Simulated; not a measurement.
# Cl2, PBE: a self-consistent calculation at fixed positions

Program: an electronic-structure code (development build), plane waves with its own PAW datasets. The system is an isolated atom, molecule or cluster in a periodic box.

## Input

Lengths are in Å, energies in eV and positions fractional. Keys for the starting density, mixing and convergence are left out.

```yaml
crystal:
  lattice:
    - [9.626403, 0.0, 0.0]
    - [0.0, 10.766396, 0.0]
    - [0.0, 0.0, 9.213675]
  atoms:
    - { symbol: Cl, position: [0.485862644, 0.416593892, 0.512717699], spin: 0.5 }
    - { symbol: Cl, position: [0.514137356, 0.583406108, 0.487282301], spin: 0.5 }
kpoints:
  mp_grid: { grid: [1, 1, 1], shift: [0.0, 0.0, 0.0] }
magnetization:
  spin_polarized: true
scf:
  occupations: { method: fermi_dirac, width: 0.0305 }
hamiltonian:
  pseudopotentials: { kind: paw }
  xc: pbe
basis:
  ecutwfc: 420
total_charge: 1
```

## Result

- Free energy: -2150.1258 eV per cell, -1075.0629 eV per atom (its zero depends on the PAW datasets)
- Energy extrapolated to zero smearing: -2150.1050 eV per cell
- Valence electrons: 13
- k-points at the start of the run: 1
- Spin: collinear
- Total spin moment of the cell: about 1.0 μB

Electrons near each atom are the smooth valence density's integral over a sphere (radii in Å: Cl 1.28). The spheres may overlap, only waves up to 11 Å⁻¹ are summed, and the values aren't ionic charges. The spin moments are the program's own, from other spheres that don't overlap.

| Atom | Electrons | Spin moment, μB |
|---|---|---|
| Cl 1 | 6.23 | 0.26 |
| Cl 2 | 6.23 | 0.26 |

Long-wave Fourier components of the smooth valence density, as its integral over the cell times exp(-iG·r), in electrons:

| h k l | d, Å | Re | Im |
|---|---|---|---|
| 0 1 0 | 10.766 | -10.8 | 0.00 |
| 1 0 0 | 9.626 | -12.1 | 0.00 |
| 0 0 1 | 9.214 | -12.0 | 0.00 |
| 1 1 0 | 7.176 | 9.55 | 0.00 |
| 1 -1 0 | 7.176 | 10.5 | 0.00 |
| 0 1 1 | 7.000 | 10.4 | 0.00 |
| 0 1 -1 | 7.000 | 9.54 | 0.00 |
| 1 0 1 | 6.656 | 11.3 | 0.00 |
| 1 0 -1 | 6.656 | 11.1 | 0.00 |
| 1 1 1 | 5.662 | -9.32 | 0.00 |
| 1 1 -1 | 5.662 | -8.39 | 0.00 |
| 1 -1 1 | 5.662 | -9.41 | 0.00 |
| 1 -1 -1 | 5.662 | -10.1 | 0.00 |
| 0 2 0 | 5.383 | 5.48 | 0.00 |

This state isn't known to be the ground state.
